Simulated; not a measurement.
# Ir2Ti2Sr, r2SCAN: a self-consistent calculation at fixed positions

Program: an electronic-structure code (development build), plane waves with its own PAW datasets. The cell is a known structure type with other elements put in, at an estimated volume. It was generated, and needn't be a real material.

## Input

Lengths are in Å, energies in eV and positions fractional. Keys for the starting density, mixing and convergence are left out.

```yaml
crystal:
  lattice:
    - [0.0, 4.119145, 0.0]
    - [4.119145, 0.0, 0.0]
    - [2.059573, 2.059573, -5.970406]
  atoms:
    - { symbol: Ir, position: [0.75, 0.25, 0.5] }
    - { symbol: Ir, position: [0.25, 0.75, 0.5] }
    - { symbol: Ti, position: [0.375, 0.375, 0.25] }
    - { symbol: Ti, position: [0.625, 0.625, 0.75] }
    - { symbol: Sr, position: [0.0, 0.0, 0.0] }
kpoints:
  mp_grid: { grid: [5, 5, 3], shift: [0.0, 0.0, 0.5] }
magnetization:
  spin_polarized: false
scf:
  occupations: { method: cold, width: 0.062 }
  lower_state_search: "off"
hamiltonian:
  pseudopotentials: { kind: paw }
  xc: r2scan
basis:
  ecutwfc: 500
```

## Result

- Free energy: -32462.6163 eV per cell, -6492.5233 eV per atom (its zero depends on the PAW datasets)
- Energy extrapolated to zero smearing: -32462.6153 eV per cell
- Valence electrons: 68
- k-points at the start of the run: 24
- Spin: not polarised

Electrons near each atom are the smooth valence density's integral over a sphere (radii in Å: Ir 1.40, Ti 1.40, Sr 1.40). The spheres may overlap, only waves up to 11 Å⁻¹ are summed, and the values aren't ionic charges.

| Atom | Electrons |
|---|---|
| Ir 1 | 16.07 |
| Ir 2 | 16.07 |
| Ti 3 | 11.12 |
| Ti 4 | 11.12 |
| Sr 5 | 8.12 |

Long-wave Fourier components of the smooth valence density, as its integral over the cell times exp(-iG·r), in electrons:

| h k l | d, Å | Re | Im |
|---|---|---|---|
| 0 0 1 | 5.970 | -21.7 | 0.00 |
| 0 1 0 | 3.894 | -6.27 | 0.00 |
| 1 0 0 | 3.894 | -6.27 | 0.00 |
| 0 1 1 | 3.894 | -6.27 | 0.00 |
| 1 0 1 | 3.894 | -6.27 | 0.00 |
| 0 0 2 | 2.985 | 10.0 | 0.00 |
| 1 1 1 | 2.913 | -0.67 | 0.00 |
| 1 -1 0 | 2.913 | -0.67 | 0.00 |
| 0 1 2 | 2.862 | 14.2 | 0.00 |
| 0 1 -1 | 2.862 | 14.2 | 0.00 |
| 1 0 2 | 2.862 | 14.2 | 0.00 |
| 1 0 -1 | 2.862 | 14.2 | 0.00 |
| 1 1 0 | 2.618 | 20.9 | 0.00 |
| 1 1 2 | 2.618 | 20.9 | 0.00 |

This state isn't known to be the ground state.
